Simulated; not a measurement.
# N7Zn4Ge4, LDA: a self-consistent calculation at fixed positions

Program: an electronic-structure code (development build), plane waves with its own PAW datasets. The cell is a crystal's, with a point defect. It was generated, and needn't be a real material.

## Input

Lengths are in Å, energies in eV and positions fractional. Keys for the starting density, mixing and convergence are left out.

```yaml
crystal:
  lattice:
    - [5.442169, -0.032236, 0.010301]
    - [-0.03807, 6.444914, -0.013513]
    - [0.00981, -0.010896, 5.144295]
  atoms:
    - { symbol: "N", position: [0.076364, 0.11362, 0.36333] }
    - { symbol: "N", position: [0.43102, 0.618597, 0.866965] }
    - { symbol: "N", position: [0.568388, 0.391221, 0.363867] }
    - { symbol: Zn, position: [0.086502, 0.620555, 0.002835] }
    - { symbol: Zn, position: [0.920977, 0.377433, 0.508917] }
    - { symbol: Zn, position: [0.418915, 0.119039, 0.497514] }
    - { symbol: Zn, position: [0.581832, 0.876585, 0.008654] }
    - { symbol: Ge, position: [0.078496, 0.124443, 0.001185] }
    - { symbol: Ge, position: [0.914954, 0.870142, 0.501992] }
    - { symbol: Ge, position: [0.419019, 0.623461, 0.500123] }
    - { symbol: Ge, position: [0.592271, 0.379872, 0.001472] }
    - { symbol: "N", position: [0.093369, 0.635964, 0.381831] }
    - { symbol: "N", position: [0.90192, 0.357087, 0.889755] }
    - { symbol: "N", position: [0.411552, 0.134811, 0.882253] }
    - { symbol: "N", position: [0.591626, 0.857936, 0.382918] }
kpoints:
  mp_grid: { grid: [4, 3, 4], shift: [0.0, 0.0, 0.0] }
magnetization:
  spin_polarized: false
scf:
  occupations: { method: tetrahedron }
  lower_state_search: "off"
hamiltonian:
  pseudopotentials: { kind: paw }
  xc: lda
basis:
  ecutwfc: 420
```

## Result

- Free energy: -32466.7310 eV per cell, -2164.4487 eV per atom (its zero depends on the PAW datasets)
- Valence electrons: 139
- k-points at the start of the run: 26
- Spin: not polarised

Electrons near each atom are the smooth valence density's integral over a sphere (radii in Å: N 1.02, Zn 1.40, Ge 1.40). The spheres may overlap, only waves up to 11 Å⁻¹ are summed, and the values aren't ionic charges.

| Atom | Electrons |
|---|---|
| N 1 | 4.97 |
| N 2 | 4.97 |
| N 3 | 5.01 |
| Zn 4 | 11.78 |
| Zn 5 | 11.97 |
| Zn 6 | 12.02 |
| Zn 7 | 11.85 |
| Ge 8 | 13.79 |
| Ge 9 | 13.74 |
| Ge 10 | 14.25 |
| Ge 11 | 14.22 |
| N 12 | 4.99 |
| N 13 | 5.07 |
| N 14 | 4.92 |
| N 15 | 5.03 |

Long-wave Fourier components of the smooth valence density, as its integral over the cell times exp(-iG·r), in electrons:

| h k l | d, Å | Re | Im |
|---|---|---|---|
| 0 1 0 | 6.444 | -3.91 | -2.23 |
| 1 0 0 | 5.442 | -3.94 | -1.09 |
| 0 0 1 | 5.144 | -2.76 | -3.90 |
| 1 -1 0 | 4.182 | 0.98 | 1.68 |
| 1 1 0 | 4.134 | 3.82 | -5.07 |
| 0 1 -1 | 4.029 | -4.73 | -5.98 |
| 0 1 1 | 4.012 | 0.80 | -10.9 |
| 1 0 1 | 3.745 | -1.10 | -2.07 |
| 1 0 -1 | 3.731 | -2.57 | 1.34 |
| 1 -1 1 | 3.254 | -3.70 | -4.01 |
| 1 -1 -1 | 3.236 | -2.39 | 1.82 |
| 1 1 1 | 3.223 | 3.17 | -5.94 |
| 0 2 0 | 3.222 | 0.95 | -3.71 |
| 1 1 -1 | 3.222 | -1.77 | -4.89 |

This state isn't known to be the ground state.
